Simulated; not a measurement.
# Se3Tl4, LDA: a self-consistent calculation at fixed positions

Program: an electronic-structure code (development build), plane waves with its own PAW datasets. The cell is a crystal's, with a point defect. It was generated, and needn't be a real material.

## Input

Lengths are in Å, energies in eV and positions fractional. Keys for the starting density, mixing and convergence are left out.

```yaml
crystal:
  lattice:
    - [-3.039764, 6.197505, 3.154742]
    - [3.050212, -2.983133, 6.088692]
    - [3.074686, 3.094492, 0.043443]
  atoms:
    - { symbol: Se, position: [0.113593, 0.128193, 0.421128] }
    - { symbol: Se, position: [0.17464, 0.693462, 0.931749] }
    - { symbol: Se, position: [0.658484, 0.921107, 0.164509] }
    - { symbol: Tl, position: [0.969923, 0.026738, 0.063254] }
    - { symbol: Tl, position: [0.011419, 0.452274, 0.517611] }
    - { symbol: Tl, position: [0.457961, 0.764968, 0.708166] }
    - { symbol: Tl, position: [0.487514, 0.228592, 0.237165] }
kpoints:
  mp_grid: { grid: [3, 3, 4], shift: [0.5, 0.5, 0.0] }
magnetization:
  spin_polarized: false
scf:
  occupations: { method: fermi_dirac }
  lower_state_search: "off"
hamiltonian:
  pseudopotentials: { kind: paw }
  xc: lda
basis:
  ecutwfc: 420
```

## Result

- Free energy: -60731.0675 eV per cell, -8675.8668 eV per atom (its zero depends on the PAW datasets)
- Energy extrapolated to zero smearing: -60731.0155 eV per cell
- Valence electrons: 100
- k-points at the start of the run: 19
- Spin: not polarised

Electrons near each atom are the smooth valence density's integral over a sphere (radii in Å: Se 1.40, Tl 1.40). The spheres may overlap, only waves up to 11 Å⁻¹ are summed, and the values aren't ionic charges.

| Atom | Electrons |
|---|---|
| Se 1 | 15.37 |
| Se 2 | 15.51 |
| Se 3 | 15.28 |
| Tl 4 | 11.73 |
| Tl 5 | 11.30 |
| Tl 6 | 11.77 |
| Tl 7 | 11.27 |

Long-wave Fourier components of the smooth valence density, as its integral over the cell times exp(-iG·r), in electrons:

| h k l | d, Å | Re | Im |
|---|---|---|---|
| 0 1 0 | 7.335 | 21.1 | 5.04 |
| 1 0 0 | 7.141 | 10.1 | -12.9 |
| 1 -1 0 | 5.592 | -5.30 | 20.4 |
| 1 1 0 | 4.745 | -2.16 | 0.89 |
| 1 0 1 | 4.191 | 6.20 | 7.29 |
| 0 0 1 | 4.152 | 4.65 | -14.6 |
| 0 1 1 | 3.713 | -11.0 | 0.04 |
| 1 -1 1 | 3.692 | -10.1 | -15.3 |
| 0 2 0 | 3.667 | -4.56 | -8.65 |
| 1 1 1 | 3.588 | 27.8 | 37.6 |
| 2 0 0 | 3.570 | 20.3 | -25.7 |
| 0 1 -1 | 3.521 | 28.9 | 38.1 |
| 1 -2 0 | 3.502 | 43.2 | 32.9 |
| 2 -1 0 | 3.438 | -2.45 | 4.70 |

This state isn't known to be the ground state.
